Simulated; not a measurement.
# SbP2N8Cs, PBE: a self-consistent calculation at fixed positions

Program: an electronic-structure code (development build), plane waves with its own PAW datasets. The cell is a known structure type with other elements put in, at an estimated volume. It was generated, and needn't be a real material.

## Input

Lengths are in Å, energies in eV and positions fractional. Keys for the starting density, mixing and convergence are left out.

```yaml
crystal:
  lattice:
    - [4.95058, 0.0, 0.0]
    - [-2.47529, 4.287332, 0.0]
    - [0.0, 0.0, 9.466909]
  atoms:
    - { symbol: Sb, position: [0.0, 0.0, 0.5] }
    - { symbol: P, position: [0.33333, 0.66667, 0.6881] }
    - { symbol: P, position: [0.66667, 0.33333, 0.3119] }
    - { symbol: "N", position: [0.33333, 0.66667, 0.848] }
    - { symbol: "N", position: [0.66667, 0.33333, 0.152] }
    - { symbol: "N", position: [0.351, 0.056, 0.3754] }
    - { symbol: "N", position: [0.944, 0.295, 0.3754] }
    - { symbol: "N", position: [0.705, 0.649, 0.3754] }
    - { symbol: "N", position: [0.649, 0.944, 0.6246] }
    - { symbol: "N", position: [0.056, 0.705, 0.6246] }
    - { symbol: "N", position: [0.295, 0.351, 0.6246] }
    - { symbol: Cs, position: [0.0, 0.0, 0.0] }
kpoints:
  mp_grid: { grid: [4, 4, 2], shift: [0.0, 0.0, 0.5] }
magnetization:
  spin_polarized: false
scf:
  occupations: { method: fermi_dirac }
  lower_state_search: "off"
hamiltonian:
  pseudopotentials: { kind: paw }
  xc: pbe
basis:
  ecutwfc: 420
```

## Result

- Free energy: -16725.2075 eV per cell, -1393.7673 eV per atom (its zero depends on the PAW datasets)
- Energy extrapolated to zero smearing: -16725.0253 eV per cell
- Valence electrons: 74
- k-points at the start of the run: 6
- Spin: not polarised

Electrons near each atom are the smooth valence density's integral over a sphere (radii in Å: Sb 1.40, P 1.39, N 1.02, Cs 1.40). The spheres may overlap, only waves up to 11 Å⁻¹ are summed, and the values aren't ionic charges.

| Atom | Electrons |
|---|---|
| Sb 1 | 14.03 |
| P 2 | 8.62 |
| P 3 | 8.62 |
| N 4 | 4.89 |
| N 5 | 4.89 |
| N 6 | 4.99 |
| N 7 | 4.99 |
| N 8 | 4.99 |
| N 9 | 4.99 |
| N 10 | 4.99 |
| N 11 | 4.99 |
| Cs 12 | 6.69 |

Long-wave Fourier components of the smooth valence density, as its integral over the cell times exp(-iG·r), in electrons:

| h k l | d, Å | Re | Im |
|---|---|---|---|
| 0 0 1 | 9.467 | -24.3 | 0.00 |
| 0 0 2 | 4.734 | 9.87 | 0.00 |
| 0 1 0 | 4.287 | 9.47 | 0.00 |
| 1 0 0 | 4.287 | 9.47 | 0.00 |
| 1 -1 0 | 4.287 | 9.47 | 0.00 |
| 0 1 1 | 3.905 | -20.1 | 0.00 |
| 0 1 -1 | 3.905 | 4.87 | 0.00 |
| 1 0 1 | 3.905 | 4.87 | 0.00 |
| 1 0 -1 | 3.905 | -20.1 | 0.00 |
| 1 -1 1 | 3.905 | -20.1 | 0.00 |
| 1 -1 -1 | 3.905 | 4.87 | 0.00 |
| 0 1 2 | 3.178 | 14.8 | 0.00 |
| 0 1 -2 | 3.178 | 15.1 | 0.00 |
| 1 0 2 | 3.178 | 15.1 | 0.00 |

This state isn't known to be the ground state.
